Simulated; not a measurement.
# Li4O6La2, r2SCAN: a self-consistent calculation at fixed positions

Program: an electronic-structure code (development build), plane waves with its own PAW datasets. The cell is a known structure type with other elements put in, at an estimated volume. It was generated, and needn't be a real material.

## Input

Lengths are in Å, energies in eV and positions fractional. Keys for the starting density, mixing and convergence are left out.

```yaml
crystal:
  lattice:
    - [2.915574, 4.867951, 0.0]
    - [2.915574, -4.867951, 0.0]
    - [2.233568, 0.0, -5.392839]
  atoms:
    - { symbol: Li, position: [0.733, 0.267, 0.75] }
    - { symbol: Li, position: [0.267, 0.733, 0.25] }
    - { symbol: O, position: [0.5, 0.0, 0.5] }
    - { symbol: O, position: [0.0, 0.5, 0.0] }
    - { symbol: La, position: [0.0919, 0.9081, 0.75] }
    - { symbol: La, position: [0.9081, 0.0919, 0.25] }
    - { symbol: O, position: [0.8394, 0.6762, 0.5221] }
    - { symbol: O, position: [0.3238, 0.1606, 0.9779] }
    - { symbol: O, position: [0.1606, 0.3238, 0.4779] }
    - { symbol: O, position: [0.6762, 0.8394, 0.0221] }
    - { symbol: Li, position: [0.4195, 0.5805, 0.75] }
    - { symbol: Li, position: [0.5805, 0.4195, 0.25] }
kpoints:
  mp_grid: { grid: [4, 4, 4], shift: [0.0, 0.0, 0.5] }
magnetization:
  spin_polarized: false
scf:
  occupations: { method: fermi_dirac }
  lower_state_search: "off"
hamiltonian:
  pseudopotentials: { kind: paw }
  xc: r2scan
basis:
  ecutwfc: 500
```

## Result

- Free energy: -16772.3597 eV per cell, -1397.6966 eV per atom (its zero depends on the PAW datasets)
- Energy extrapolated to zero smearing: -16772.2011 eV per cell
- Valence electrons: 70
- k-points at the start of the run: 20
- Spin: not polarised

Electrons near each atom are the smooth valence density's integral over a sphere (radii in Å: Li 1.40, O 0.95, La 1.40). The spheres may overlap, only waves up to 11 Å⁻¹ are summed, and the values aren't ionic charges.

| Atom | Electrons |
|---|---|
| Li 1 | 2.73 |
| Li 2 | 2.73 |
| O 3 | 5.67 |
| O 4 | 5.67 |
| La 5 | 8.54 |
| La 6 | 8.54 |
| O 7 | 5.63 |
| O 8 | 5.63 |
| O 9 | 5.63 |
| O 10 | 5.63 |
| Li 11 | 2.70 |
| Li 12 | 2.70 |

Long-wave Fourier components of the smooth valence density, as its integral over the cell times exp(-iG·r), in electrons:

| h k l | d, Å | Re | Im |
|---|---|---|---|
| 1 -1 0 | 4.868 | 4.15 | 0.00 |
| 0 1 0 | 4.714 | 8.14 | 0.00 |
| 1 0 0 | 4.714 | 8.14 | 0.00 |
| 0 1 1 | 4.342 | -5.20 | 0.00 |
| 1 0 1 | 4.342 | 5.20 | 0.00 |
| 1 -1 1 | 3.614 | 9.61 | 0.00 |
| 1 -1 -1 | 3.614 | -9.61 | 0.00 |
| 0 1 -1 | 3.075 | 2.51 | 0.00 |
| 1 0 -1 | 3.075 | -2.51 | 0.00 |
| 1 -2 0 | 2.780 | -0.15 | 0.00 |
| 2 -1 0 | 2.780 | -0.15 | 0.00 |
| 0 1 2 | 2.775 | 2.43 | 0.00 |
| 1 0 2 | 2.775 | 2.43 | 0.00 |
| 1 -2 -1 | 2.697 | 11.5 | 0.00 |

This state isn't known to be the ground state.
